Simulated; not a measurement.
# SiMnCo2, a composed functional: a self-consistent calculation at fixed positions

Program: an electronic-structure code (development build), plane waves with its own PAW datasets. The cell is a known structure type with other elements put in, at an estimated volume. It was generated, and needn't be a real material.

## Input

Lengths are in Å, energies in eV and positions fractional. Keys for the starting density, mixing and convergence are left out.

```yaml
crystal:
  lattice:
    - [0.0, 2.836009, 2.836009]
    - [2.836009, 0.0, 2.836009]
    - [2.836009, 2.836009, 0.0]
  atoms:
    - { symbol: Si, position: [0.5, 0.5, 0.5] }
    - { symbol: Mn, position: [0.0, 0.0, 0.0] }
    - { symbol: Co, position: [0.25, 0.25, 0.25] }
    - { symbol: Co, position: [0.75, 0.75, 0.75] }
kpoints:
  mp_grid: { grid: [6, 6, 6], shift: [0.0, 0.0, 0.0] }
magnetization:
  spin_polarized: false
scf:
  occupations: { method: fermi_dirac }
  lower_state_search: "off"
hamiltonian:
  pseudopotentials: { kind: paw }
  xc: { exchange: slater, correlation: vwn5 }
basis:
  ecutwfc: 420
```

## Result

- Free energy: -14576.8968 eV per cell, -3644.2242 eV per atom (its zero depends on the PAW datasets)
- Energy extrapolated to zero smearing: -14576.7019 eV per cell
- Valence electrons: 53
- k-points at the start of the run: 16
- Spin: not polarised

Electrons near each atom are the smooth valence density's integral over a sphere (radii in Å: Si 1.40, Mn 1.40, Co 1.39). The spheres may overlap, only waves up to 11 Å⁻¹ are summed, and the values aren't ionic charges.

| Atom | Electrons |
|---|---|
| Si 1 | 3.74 |
| Mn 2 | 14.91 |
| Co 3 | 17.03 |
| Co 4 | 17.03 |

Long-wave Fourier components of the smooth valence density, as its integral over the cell times exp(-iG·r), in electrons:

| h k l | d, Å | Re | Im |
|---|---|---|---|
| 0 0 1 | 3.275 | 9.64 | 0.00 |
| 0 1 0 | 3.275 | 9.64 | 0.00 |
| 1 0 0 | 3.275 | 9.64 | 0.00 |
| 1 1 1 | 3.275 | 9.64 | 0.00 |
| 0 1 1 | 2.836 | -13.6 | 0.00 |
| 1 0 1 | 2.836 | -13.6 | 0.00 |
| 1 1 0 | 2.836 | -13.6 | 0.00 |
| 0 1 -1 | 2.005 | 26.6 | 0.00 |
| 1 0 -1 | 2.005 | 26.6 | 0.00 |
| 1 1 2 | 2.005 | 26.6 | 0.00 |
| 1 2 1 | 2.005 | 26.6 | 0.00 |
| 1 -1 0 | 2.005 | 26.6 | 0.00 |
| 2 1 1 | 2.005 | 26.6 | 0.00 |
| 0 1 2 | 1.710 | 6.37 | 0.00 |

This state isn't known to be the ground state.
